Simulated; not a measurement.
# CuCl3Rb, r2SCAN: a self-consistent calculation at fixed positions

Program: an electronic-structure code (development build), plane waves with its own PAW datasets. The cell is a known structure type with other elements put in, at an estimated volume. It was generated, and needn't be a real material.

## Input

Lengths are in Å, energies in eV and positions fractional. Keys for the starting density, mixing and convergence are left out.

```yaml
crystal:
  lattice:
    - [4.89454719, 0.0, 0.0]
    - [0.0, 4.89454719, 0.0]
    - [0.0, 0.0, 4.89454719]
  atoms:
    - { symbol: Cu, position: [0.0, 0.0, 0.0], spin: 1.0 }
    - { symbol: Cl, position: [0.5, 0.0, 0.0] }
    - { symbol: Cl, position: [0.0, 0.5, 0.0] }
    - { symbol: Cl, position: [0.0, 0.0, 0.5] }
    - { symbol: Rb, position: [0.5, 0.5, 0.5] }
kpoints:
  mp_grid: { grid: [4, 4, 4], shift: [0.5, 0.5, 0.5] }
magnetization:
  spin_polarized: true
scf:
  occupations: { method: gaussian, width: 0.0104 }
hamiltonian:
  pseudopotentials: { kind: paw }
  xc: r2scan
basis:
  ecutwfc: 500
```

## Result

- Free energy: -13166.5821 eV per cell, -2633.3164 eV per atom (its zero depends on the PAW datasets)
- Energy extrapolated to zero smearing: -13166.5821 eV per cell
- Valence electrons: 49
- k-points at the start of the run: 4
- Spin: collinear
- Total spin moment of the cell: about 0.3 μB

Electrons near each atom are the smooth valence density's integral over a sphere (radii in Å: Cu 1.40, Cl 1.28, Rb 1.40). The spheres may overlap, only waves up to 11 Å⁻¹ are summed, and the values aren't ionic charges. The spin moments are the program's own, from other spheres that don't overlap.

| Atom | Electrons | Spin moment, μB |
|---|---|---|
| Cu 1 | 18.24 | 0.15 |
| Cl 2 | 6.23 | 0.03 |
| Cl 3 | 6.23 | 0.03 |
| Cl 4 | 6.23 | 0.03 |
| Rb 5 | 7.44 | 0.00 |

Long-wave Fourier components of the smooth valence density, as the integral over the cell of the density times exp(-iG·r), in electrons:

| h k l | d, Å | Re | Im |
|---|---|---|---|
| 0 0 1 | 4.894 | 15.8 | 0.00 |
| 0 1 0 | 4.894 | 15.8 | 0.00 |
| 1 0 0 | 4.894 | 15.8 | 0.00 |
| 0 1 1 | 3.461 | 15.9 | 0.00 |
| 0 1 -1 | 3.461 | 15.9 | 0.00 |
| 1 0 1 | 3.461 | 15.9 | 0.00 |
| 1 0 -1 | 3.461 | 15.9 | 0.00 |
| 1 1 0 | 3.461 | 15.9 | 0.00 |
| 1 -1 0 | 3.461 | 15.9 | 0.00 |
| 1 1 1 | 2.826 | 0.63 | 0.00 |
| 1 1 -1 | 2.826 | 0.63 | 0.00 |
| 1 -1 1 | 2.826 | 0.63 | 0.00 |
| 1 -1 -1 | 2.826 | 0.63 | 0.00 |
| 0 0 2 | 2.447 | 23.4 | 0.00 |

This state isn't known to be the ground state.
